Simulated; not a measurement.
# CdCrF6, r2SCAN: a self-consistent calculation at fixed positions

Program: an electronic-structure code (development build), plane waves with its own PAW datasets. The cell is strained, with displaced atoms. It was generated, and needn't be a real material.

## Input

Lengths are in Å, energies in eV and positions fractional. Keys for the starting density, mixing and convergence are left out.

```yaml
crystal:
  lattice:
    - [2.623736, 4.505135, 0.028898]
    - [-2.53294, 4.452714, -0.035013]
    - [0.028072, -2.989172, 5.067616]
  atoms:
    - { symbol: Cd, position: [0.500022, 0.477582, 0.495934] }
    - { symbol: Cr, position: [0.993246, 0.011313, 0.001262] }
    - { symbol: F, position: [0.223497, 0.634895, 0.780021] }
    - { symbol: F, position: [0.924665, 0.224808, 0.775966] }
    - { symbol: F, position: [0.635978, 0.912713, 0.766641] }
    - { symbol: F, position: [0.751312, 0.377566, 0.202295] }
    - { symbol: F, position: [0.115948, 0.780669, 0.239139] }
    - { symbol: F, position: [0.362802, 0.061761, 0.21065] }
kpoints:
  mp_grid: { grid: [4, 4, 4], shift: [0.0, 0.5, 0.5] }
magnetization:
  spin_polarized: false
scf:
  occupations: { method: fermi_dirac }
  lower_state_search: "off"
hamiltonian:
  pseudopotentials: { kind: paw }
  xc: r2scan
basis:
  ecutwfc: 500
```

## Result

- Free energy: -16511.2338 eV per cell, -2063.9042 eV per atom (its zero depends on the PAW datasets)
- Energy extrapolated to zero smearing: -16511.0504 eV per cell
- Valence electrons: 76
- k-points at the start of the run: 32
- Spin: not polarised

Electrons near each atom are the smooth valence density's integral over a sphere (radii in Å: Cd 1.40, Cr 1.40, F 0.96). The spheres may overlap, only waves up to 11 Å⁻¹ are summed, and the values aren't ionic charges.

| Atom | Electrons |
|---|---|
| Cd 1 | 18.41 |
| Cr 2 | 14.31 |
| F 3 | 6.70 |
| F 4 | 6.70 |
| F 5 | 6.69 |
| F 6 | 6.70 |
| F 7 | 6.70 |
| F 8 | 6.71 |

Long-wave Fourier components of the smooth valence density, as its integral over the cell times exp(-iG·r), in electrons:

| h k l | d, Å | Re | Im |
|---|---|---|---|
| 0 0 1 | 5.064 | 1.60 | -0.22 |
| 1 0 0 | 4.345 | -1.98 | -0.83 |
| 1 1 -1 | 4.298 | 0.94 | -1.41 |
| 0 1 0 | 4.228 | -0.28 | -1.75 |
| 0 1 -1 | 3.862 | 27.6 | 0.20 |
| 1 1 0 | 3.855 | 30.6 | 0.01 |
| 1 0 -1 | 3.843 | 29.6 | -1.29 |
| 1 0 1 | 2.934 | 18.5 | 2.24 |
| 1 1 -2 | 2.899 | 21.1 | 1.04 |
| 0 1 1 | 2.853 | 19.9 | 0.14 |
| 2 1 -1 | 2.607 | 7.00 | 1.35 |
| 1 -1 0 | 2.577 | 5.90 | -1.07 |
| 1 2 -1 | 2.561 | 5.85 | 3.22 |
| 0 0 2 | 2.532 | -7.39 | -0.89 |

This state isn't known to be the ground state.
